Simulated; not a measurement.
# Ga8Sr8Sn8, r2SCAN: a self-consistent calculation at fixed positions

Program: an electronic-structure code (development build), plane waves with its own PAW datasets. The cell is strained, with displaced atoms. It was generated, and needn't be a real material.

## Input

Lengths are in Å, energies in eV and positions fractional. Keys for the starting density, mixing and convergence are left out.

```yaml
crystal:
  lattice:
    - [6.791154, 3.869826, 0.008765]
    - [-2.242894, 3.833758, -0.02569]
    - [4.58766, -0.062815, 18.662214]
  atoms:
    - { symbol: Ga, position: [0.058334, 0.553987, 0.162424] }
    - { symbol: Ga, position: [0.61317, 0.085501, 0.163781] }
    - { symbol: Ga, position: [0.953272, 0.325192, 0.652776] }
    - { symbol: Ga, position: [0.498433, 0.866281, 0.674811] }
    - { symbol: Ga, position: [0.480664, 0.14901, 0.335186] }
    - { symbol: Ga, position: [0.013413, 0.650232, 0.334273] }
    - { symbol: Ga, position: [0.415975, 0.918463, 0.835023] }
    - { symbol: Ga, position: [0.916376, 0.40087, 0.84265] }
    - { symbol: Sr, position: [0.988411, 0.982315, 0.01351] }
    - { symbol: Sr, position: [0.488948, 0.5283, 0.010434] }
    - { symbol: Sr, position: [0.238716, 0.773133, 0.50756] }
    - { symbol: Sr, position: [0.687884, 0.259094, 0.509799] }
    - { symbol: Sn, position: [0.397845, 0.272852, 0.613236] }
    - { symbol: Sn, position: [0.836782, 0.769993, 0.613179] }
    - { symbol: Sn, position: [0.275996, 0.070409, 0.116057] }
    - { symbol: Sn, position: [0.760135, 0.553129, 0.130957] }
    - { symbol: Sn, position: [0.274886, 0.396583, 0.89196] }
    - { symbol: Sn, position: [0.742295, 0.033588, 0.889686] }
    - { symbol: Sn, position: [0.180336, 0.204652, 0.394744] }
    - { symbol: Sn, position: [0.645749, 0.685133, 0.383476] }
    - { symbol: Sr, position: [0.341512, 0.680094, 0.24734] }
    - { symbol: Sr, position: [0.85274, 0.136321, 0.260321] }
    - { symbol: Sr, position: [0.100617, 0.88186, 0.738914] }
    - { symbol: Sr, position: [0.617942, 0.418928, 0.758139] }
kpoints:
  mp_grid: { grid: [3, 4, 1], shift: [0.0, 0.0, 0.0] }
magnetization:
  spin_polarized: false
scf:
  occupations: { method: fermi_dirac }
  lower_state_search: "off"
hamiltonian:
  pseudopotentials: { kind: paw }
  xc: r2scan
basis:
  ecutwfc: 500
```

## Result

- Free energy: -107080.8530 eV per cell, -4461.7022 eV per atom (its zero depends on the PAW datasets)
- Energy extrapolated to zero smearing: -107080.7694 eV per cell
- Valence electrons: 296
- k-points at the start of the run: 7
- Spin: not polarised

Electrons near each atom are the smooth valence density's integral over a sphere (radii in Å: Ga 1.40, Sr 1.40, Sn 1.40). The spheres may overlap, only waves up to 11 Å⁻¹ are summed, and the values aren't ionic charges.

| Atom | Electrons |
|---|---|
| Ga 1 | 12.12 |
| Ga 2 | 12.19 |
| Ga 3 | 12.13 |
| Ga 4 | 12.18 |
| Ga 5 | 12.23 |
| Ga 6 | 12.02 |
| Ga 7 | 12.16 |
| Ga 8 | 12.17 |
| Sr 9 | 8.00 |
| Sr 10 | 8.05 |
| Sr 11 | 8.03 |
| Sr 12 | 8.14 |
| Sn 13 | 12.47 |
| Sn 14 | 12.51 |
| Sn 15 | 12.37 |
| Sn 16 | 12.58 |
| Sn 17 | 12.39 |
| Sn 18 | 12.46 |
| Sn 19 | 12.41 |
| Sn 20 | 12.33 |
| Sr 21 | 8.15 |
| Sr 22 | 8.16 |
| Sr 23 | 8.09 |
| Sr 24 | 8.19 |

Long-wave Fourier components of the smooth valence density, as its integral over the cell times exp(-iG·r), in electrons:

| h k l | d, Å | Re | Im |
|---|---|---|---|
| 0 0 1 | 18.644 | -1.03 | -2.27 |
| 0 0 2 | 9.322 | -32.0 | -4.41 |
| 1 0 1 | 7.653 | -1.44 | -4.53 |
| 1 0 0 | 7.646 | -9.73 | 6.35 |
| 1 0 2 | 6.623 | 8.73 | -9.37 |
| 1 0 -1 | 6.610 | 7.48 | 5.27 |
| 0 0 3 | 6.215 | -1.82 | 4.20 |
| 1 0 3 | 5.401 | -7.02 | -0.12 |
| 1 0 -2 | 5.390 | -10.9 | -2.20 |
| 0 0 4 | 4.661 | -78.8 | 0.47 |
| 0 1 -1 | 4.416 | -5.02 | -9.34 |
| 1 0 4 | 4.406 | -3.32 | -5.67 |
| 0 1 0 | 4.404 | 3.36 | -10.6 |
| 1 0 -3 | 4.397 | 7.08 | -4.48 |

This state isn't known to be the ground state.
